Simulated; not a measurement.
# HgFO, PBE: a self-consistent calculation at fixed positions

Program: an electronic-structure code (development build), plane waves with its own PAW datasets. The system is an isolated atom, molecule or cluster in a periodic box.

## Input

Lengths are in Å, energies in eV and positions fractional. Keys for the starting density, mixing and convergence are left out.

```yaml
crystal:
  lattice:
    - [12.08349, 0.0, 0.0]
    - [0.0, 13.046084, 0.0]
    - [0.0, 0.0, 13.494224]
  atoms:
    - { symbol: Hg, position: [0.53013102, 0.54047275, 0.454205515] }
    - { symbol: F, position: [0.515007427, 0.564799875, 0.57925279] }
    - { symbol: O, position: [0.46986898, 0.435200125, 0.42074721] }
kpoints:
  mp_grid: { grid: [1, 1, 1], shift: [0.0, 0.0, 0.0] }
magnetization:
  spin_polarized: false
scf:
  occupations: { method: methfessel_paxton, width: 0.0105 }
  lower_state_search: "off"
hamiltonian:
  pseudopotentials: { kind: paw }
  xc: pbe
total_charge: 1
basis:
  ecutwfc: 420
```

## Result

- Free energy: -15171.0169 eV per cell, -5057.0056 eV per atom (its zero depends on the PAW datasets)
- Energy extrapolated to zero smearing: -15171.0169 eV per cell
- Valence electrons: 32
- k-points at the start of the run: 1
- Spin: not polarised

Electrons near each atom are the smooth valence density's integral over a sphere (radii in Å: Hg 1.40, F 0.96, O 0.95). The spheres may overlap, only waves up to 11 Å⁻¹ are summed, and the values aren't ionic charges.

| Atom | Electrons |
|---|---|
| Hg 1 | 19.74 |
| F 2 | 6.74 |
| O 3 | 5.71 |

Long-wave Fourier components of the smooth valence density, as its integral over the cell times exp(-iG·r), in electrons:

| h k l | d, Å | Re | Im |
|---|---|---|---|
| 0 0 1 | 13.494 | -29.0 | -4.76 |
| 0 1 0 | 13.046 | -29.7 | 4.99 |
| 1 0 0 | 12.084 | -30.7 | 2.97 |
| 0 1 1 | 9.379 | 25.9 | -0.13 |
| 0 1 -1 | 9.379 | 28.1 | -9.17 |
| 1 0 1 | 9.002 | 28.0 | 1.67 |
| 1 0 -1 | 9.002 | 27.8 | -7.30 |
| 1 1 0 | 8.865 | 27.0 | -7.66 |
| 1 -1 0 | 8.865 | 30.0 | 2.00 |
| 1 1 1 | 7.409 | -23.6 | 3.22 |
| 1 1 -1 | 7.409 | -25.5 | 11.1 |
| 1 -1 1 | 7.409 | -28.5 | -6.38 |
| 1 -1 -1 | 7.409 | -26.0 | 2.76 |
| 0 0 2 | 6.747 | 21.2 | 8.54 |

This state isn't known to be the ground state.
